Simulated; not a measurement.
# Se2CrAg, a composed functional: a self-consistent calculation at fixed positions

Program: an electronic-structure code (development build), plane waves with its own PAW datasets. The cell is a crystal's, with a point defect. It was generated, and needn't be a real material.

## Input

Lengths are in Å, energies in eV and positions fractional. Keys for the starting density, mixing and convergence are left out.

```yaml
crystal:
  lattice:
    - [1.789379, 3.064748, -0.015111]
    - [-1.836197, 3.091779, -0.006487]
    - [-0.000969, -2.076142, 7.013977]
  atoms:
    - { symbol: Se, position: [0.198532, 0.091815, 0.453803], spin: 0.0 }
    - { symbol: Cr, position: [0.999989, 0.029337, 0.998875], spin: 3.0 }
    - { symbol: Ag, position: [0.246177, 0.278964, 0.790959], spin: 0.0 }
    - { symbol: Se, position: [0.728192, 0.710662, 0.174182], spin: 0.0 }
kpoints:
  mp_grid: { grid: [6, 6, 3], shift: [0, 0, 0] }
magnetization:
  spin_polarized: true
scf:
  occupations: { method: fermi_dirac, width: 0.0267 }
hamiltonian:
  pseudopotentials: { kind: paw }
  xc: { exchange: pbe, correlation: pbe, exx: { coeff: 0.287 } }
basis:
  ecutwfc: 420
```

## Result

- Free energy: -21909.3927 eV per cell, -5477.3482 eV per atom (its zero depends on the PAW datasets)
- Energy extrapolated to zero smearing: -21909.3925 eV per cell
- Valence electrons: 65
- k-points at the start of the run: 56
- Spin: collinear
- Total spin moment of the cell: about 4.5 μB

Electrons near each atom are the smooth valence density's integral over a sphere (radii in Å: Se 1.40, Cr 1.40, Ag 1.40). The spheres may overlap, only waves up to 11 Å⁻¹ are summed, and the values aren't ionic charges. The spin moments are the program's own, from other spheres that don't overlap.

| Atom | Electrons | Spin moment, μB |
|---|---|---|
| Se 1 | 14.89 | 0.46 |
| Cr 2 | 13.54 | 3.21 |
| Ag 3 | 18.30 | 0.06 |
| Se 4 | 15.19 | -0.11 |

Long-wave Fourier components of the smooth valence density, as the integral over the cell of the density times exp(-iG·r), in electrons:

| h k l | d, Å | Re | Im |
|---|---|---|---|
| 0 0 1 | 7.007 | 9.84 | -0.33 |
| 0 0 2 | 3.503 | 1.34 | 3.78 |
| 0 1 0 | 3.110 | 13.6 | -9.78 |
| 1 0 0 | 3.067 | 11.8 | -12.3 |
| 1 1 -1 | 3.049 | 12.6 | 9.33 |
| 0 1 -1 | 3.012 | -21.0 | 7.97 |
| 1 0 -1 | 2.983 | -13.3 | 10.9 |
| 1 1 0 | 2.948 | -15.8 | -14.2 |
| 0 1 1 | 2.699 | 17.0 | 3.02 |
| 1 1 -2 | 2.664 | 20.3 | -9.74 |
| 1 0 1 | 2.663 | 22.2 | 11.2 |
| 0 1 -2 | 2.517 | 2.07 | -7.25 |
| 1 0 -2 | 2.506 | -6.76 | -6.50 |
| 1 1 1 | 2.475 | -3.87 | 4.24 |

This state isn't known to be the ground state.
